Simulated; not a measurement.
# Y2Na2S4, a composed functional: a self-consistent calculation at fixed positions

Program: an electronic-structure code (development build), plane waves with its own PAW datasets. The cell is strained, with displaced atoms. It was generated, and needn't be a real material.

## Input

Lengths are in Å, energies in eV and positions fractional. Keys for the starting density, mixing and convergence are left out.

```yaml
crystal:
  lattice:
    - [5.8003, 3.225054, 0.091364]
    - [-2.011572, 3.360393, 0.009027]
    - [2.002272, 1.132192, 6.460662]
  atoms:
    - { symbol: "Y", position: [0.011838, 0.490282, 0.505328] }
    - { symbol: "Y", position: [0.468849, 0.003427, 0.517124] }
    - { symbol: Na, position: [0.986818, 0.004141, 0.006956] }
    - { symbol: Na, position: [0.468296, 0.526784, 0.018813] }
    - { symbol: S, position: [0.234013, 0.502313, 0.737306] }
    - { symbol: S, position: [0.775626, 0.008643, 0.727612] }
    - { symbol: S, position: [0.248285, 0.950769, 0.274614] }
    - { symbol: S, position: [0.743954, 0.440039, 0.27077] }
kpoints:
  mp_grid: { grid: [3, 5, 3], shift: [0.5, 0.0, 0.0] }
magnetization:
  spin_polarized: false
scf:
  occupations: { method: methfessel_paxton, width: 0.066 }
  lower_state_search: "off"
hamiltonian:
  pseudopotentials: { kind: paw }
  xc: { exchange: r2scan, correlation: pbesol }
basis:
  ecutwfc: 500
```

## Result

- Free energy: -14365.2759 eV per cell, -1795.6595 eV per atom (its zero depends on the PAW datasets)
- Energy extrapolated to zero smearing: -14365.2759 eV per cell
- Valence electrons: 64
- k-points at the start of the run: 23
- Spin: not polarised

Electrons near each atom are the smooth valence density's integral over a sphere (radii in Å: Y 1.40, Na 1.40, S 1.32). The spheres may overlap, only waves up to 11 Å⁻¹ are summed, and the values aren't ionic charges.

| Atom | Electrons |
|---|---|
| Y 1 | 8.99 |
| Y 2 | 8.90 |
| Na 3 | 8.35 |
| Na 4 | 8.33 |
| S 5 | 5.60 |
| S 6 | 5.50 |
| S 7 | 5.59 |
| S 8 | 5.47 |

Long-wave Fourier components of the smooth valence density, as its integral over the cell times exp(-iG·r), in electrons:

| h k l | d, Å | Re | Im |
|---|---|---|---|
| 0 0 1 | 6.428 | -4.09 | -0.07 |
| 1 0 0 | 6.218 | 1.50 | -3.20 |
| 1 0 1 | 5.536 | -0.03 | 2.58 |
| 0 1 0 | 3.914 | 0.19 | 0.08 |
| 1 0 -1 | 3.849 | -0.19 | -0.31 |
| 1 0 2 | 3.375 | -0.25 | -0.65 |
| 1 -1 0 | 3.361 | -0.27 | 3.08 |
| 0 1 1 | 3.351 | -0.02 | 2.31 |
| 0 1 -1 | 3.336 | -0.18 | 0.67 |
| 2 0 1 | 3.283 | 3.25 | 2.32 |
| 1 1 0 | 3.266 | 5.16 | 0.06 |
| 1 -1 1 | 3.232 | 13.1 | 3.90 |
| 0 0 2 | 3.214 | 12.9 | -3.43 |
| 1 1 1 | 3.161 | 12.9 | -2.02 |

This state isn't known to be the ground state.
